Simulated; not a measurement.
# Lu4Sn2S10, PBE: a self-consistent calculation at fixed positions

Program: an electronic-structure code (development build), plane waves with its own PAW datasets. The cell is a known structure type with other elements put in, at an estimated volume. It was generated, and needn't be a real material.

## Input

Lengths are in Å, energies in eV and positions fractional. Keys for the starting density, mixing and convergence are left out.

```yaml
crystal:
  lattice:
    - [7.731378, 0.0, 0.0]
    - [0.0, 11.088118, 0.0]
    - [0.0, 0.0, 3.901728]
  atoms:
    - { symbol: Lu, position: [0.4336, 0.16937, 0.5] }
    - { symbol: Lu, position: [0.5664, 0.83063, 0.5] }
    - { symbol: Lu, position: [0.9336, 0.33063, 0.5] }
    - { symbol: Lu, position: [0.0664, 0.66937, 0.5] }
    - { symbol: Sn, position: [0.0, 0.0, 0.0] }
    - { symbol: Sn, position: [0.5, 0.5, 0.0] }
    - { symbol: S, position: [0.81432, 0.07439, 0.5] }
    - { symbol: S, position: [0.18568, 0.92561, 0.5] }
    - { symbol: S, position: [0.31432, 0.42561, 0.5] }
    - { symbol: S, position: [0.68568, 0.57439, 0.5] }
    - { symbol: S, position: [0.15009, 0.2012, 0.0] }
    - { symbol: S, position: [0.84991, 0.7988, 0.0] }
    - { symbol: S, position: [0.65009, 0.2988, 0.0] }
    - { symbol: S, position: [0.34991, 0.7012, 0.0] }
    - { symbol: S, position: [0.5, 0.0, 0.0] }
    - { symbol: S, position: [0.0, 0.5, 0.0] }
kpoints:
  mp_grid: { grid: [3, 2, 5], shift: [0.0, 0.0, 0.0] }
magnetization:
  spin_polarized: false
scf:
  occupations: { method: fermi_dirac, width: 0.0586 }
  lower_state_search: "off"
hamiltonian:
  pseudopotentials: { kind: paw }
  xc: pbe
basis:
  ecutwfc: 420
```

## Result

- Free energy: -80019.0863 eV per cell, -5001.1929 eV per atom (its zero depends on the PAW datasets)
- Energy extrapolated to zero smearing: -80019.0809 eV per cell
- Valence electrons: 188
- k-points at the start of the run: 12
- Spin: not polarised

Electrons near each atom are the smooth valence density's integral over a sphere (radii in Å: Lu 1.40, Sn 1.40, S 1.32). The spheres may overlap, only waves up to 11 Å⁻¹ are summed, and the values aren't ionic charges.

| Atom | Electrons |
|---|---|
| Lu 1 | 22.66 |
| Lu 2 | 22.66 |
| Lu 3 | 22.66 |
| Lu 4 | 22.66 |
| Sn 5 | 12.31 |
| Sn 6 | 12.31 |
| S 7 | 5.35 |
| S 8 | 5.35 |
| S 9 | 5.35 |
| S 10 | 5.35 |
| S 11 | 5.36 |
| S 12 | 5.36 |
| S 13 | 5.36 |
| S 14 | 5.36 |
| S 15 | 5.41 |
| S 16 | 5.41 |

Long-wave Fourier components of the smooth valence density, as its integral over the cell times exp(-iG·r), in electrons:

| h k l | d, Å | Re | Im |
|---|---|---|---|
| 1 1 0 | 6.342 | -15.2 | 0.00 |
| 1 -1 0 | 6.342 | -15.2 | 0.00 |
| 0 2 0 | 5.544 | -17.6 | 0.00 |
| 1 2 0 | 4.505 | -23.5 | 0.00 |
| 1 -2 0 | 4.505 | 23.5 | 0.00 |
| 0 0 1 | 3.902 | -50.5 | 0.00 |
| 2 0 0 | 3.866 | 64.1 | 0.00 |
| 2 1 0 | 3.650 | 40.8 | 0.00 |
| 2 -1 0 | 3.650 | -40.8 | 0.00 |
| 1 3 0 | 3.335 | 72.2 | 0.00 |
| 1 -3 0 | 3.335 | 72.2 | 0.00 |
| 1 1 1 | 3.323 | 41.1 | 0.00 |
| 1 1 -1 | 3.323 | 41.1 | 0.00 |
| 1 -1 1 | 3.323 | 41.1 | 0.00 |

This state isn't known to be the ground state.
